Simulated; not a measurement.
# V2Fe4O8, r2SCAN: a self-consistent calculation at fixed positions

Program: an electronic-structure code (development build), plane waves with its own PAW datasets. The cell is a known structure type with other elements put in, then strained and with its atoms displaced. It was generated, and needn't be a real material.

## Input

Lengths are in Å, energies in eV and positions fractional. Keys for the starting density, mixing and convergence are left out.

```yaml
crystal:
  lattice:
    - [0.003702, 4.070279, 4.131122]
    - [4.097888, -0.000314, 4.135139]
    - [4.095232, 4.071639, 0.002342]
  atoms:
    - { symbol: V, position: [0.003217, 0.991298, 0.992741] }
    - { symbol: V, position: [0.237846, 0.255461, 0.239034] }
    - { symbol: Fe, position: [0.624664, 0.598009, 0.64361] }
    - { symbol: Fe, position: [0.113672, 0.647291, 0.627196] }
    - { symbol: Fe, position: [0.618487, 0.611604, 0.134922] }
    - { symbol: Fe, position: [0.619892, 0.121979, 0.610233] }
    - { symbol: O, position: [0.371463, 0.406147, 0.375594] }
    - { symbol: O, position: [0.368289, 0.88047, 0.887022] }
    - { symbol: O, position: [0.377, 0.361411, 0.881469] }
    - { symbol: O, position: [0.883418, 0.378965, 0.884073] }
    - { symbol: O, position: [0.877458, 0.38219, 0.366835] }
    - { symbol: O, position: [0.879991, 0.875669, 0.864123] }
    - { symbol: O, position: [0.385347, 0.867114, 0.347175] }
    - { symbol: O, position: [0.872864, 0.87973, 0.364051] }
kpoints:
  mp_grid: { grid: [4, 4, 4], shift: [0.0, 0.0, 0.0] }
magnetization:
  spin_polarized: false
scf:
  occupations: { method: fermi_dirac }
  lower_state_search: "off"
hamiltonian:
  pseudopotentials: { kind: paw }
  xc: r2scan
basis:
  ecutwfc: 500
```

## Result

- Free energy: -28325.6705 eV per cell, -2023.2622 eV per atom (its zero depends on the PAW datasets)
- Energy extrapolated to zero smearing: -28325.5101 eV per cell
- Valence electrons: 138
- k-points at the start of the run: 36
- Spin: not polarised

Electrons near each atom are the smooth valence density's integral over a sphere (radii in Å: V 1.40, Fe 1.40, O 0.95). The spheres may overlap, only waves up to 11 Å⁻¹ are summed, and the values aren't ionic charges.

| Atom | Electrons |
|---|---|
| V 1 | 14.19 |
| V 2 | 13.97 |
| Fe 3 | 15.84 |
| Fe 4 | 16.18 |
| Fe 5 | 16.48 |
| Fe 6 | 16.01 |
| O 7 | 5.77 |
| O 8 | 5.80 |
| O 9 | 5.83 |
| O 10 | 5.77 |
| O 11 | 5.84 |
| O 12 | 5.83 |
| O 13 | 5.77 |
| O 14 | 5.78 |

Long-wave Fourier components of the smooth valence density, as the integral over the cell of the density times exp(-iG·r), in electrons:

| h k l | d, Å | Re | Im |
|---|---|---|---|
| 0 1 0 | 4.736 | -10.5 | 9.03 |
| 1 1 1 | 4.735 | -11.4 | -10.7 |
| 0 0 1 | 4.732 | -6.86 | 7.62 |
| 1 0 0 | 4.730 | -7.93 | 8.45 |
| 1 1 0 | 4.132 | 4.15 | 0.10 |
| 0 1 1 | 4.095 | -0.71 | 0.70 |
| 1 0 1 | 4.071 | -0.37 | -1.01 |
| 1 2 1 | 2.911 | 16.3 | -2.26 |
| 1 0 -1 | 2.906 | 16.0 | -3.40 |
| 0 1 -1 | 2.901 | 15.6 | -0.92 |
| 2 1 1 | 2.899 | 15.6 | 5.48 |
| 1 1 2 | 2.887 | 15.2 | 4.71 |
| 1 -1 0 | 2.887 | 15.9 | -3.82 |
| 1 2 0 | 2.487 | 15.2 | 28.1 |

This state isn't known to be the ground state. Spin polarisation was switched off, and a magnetic state may lie much lower.
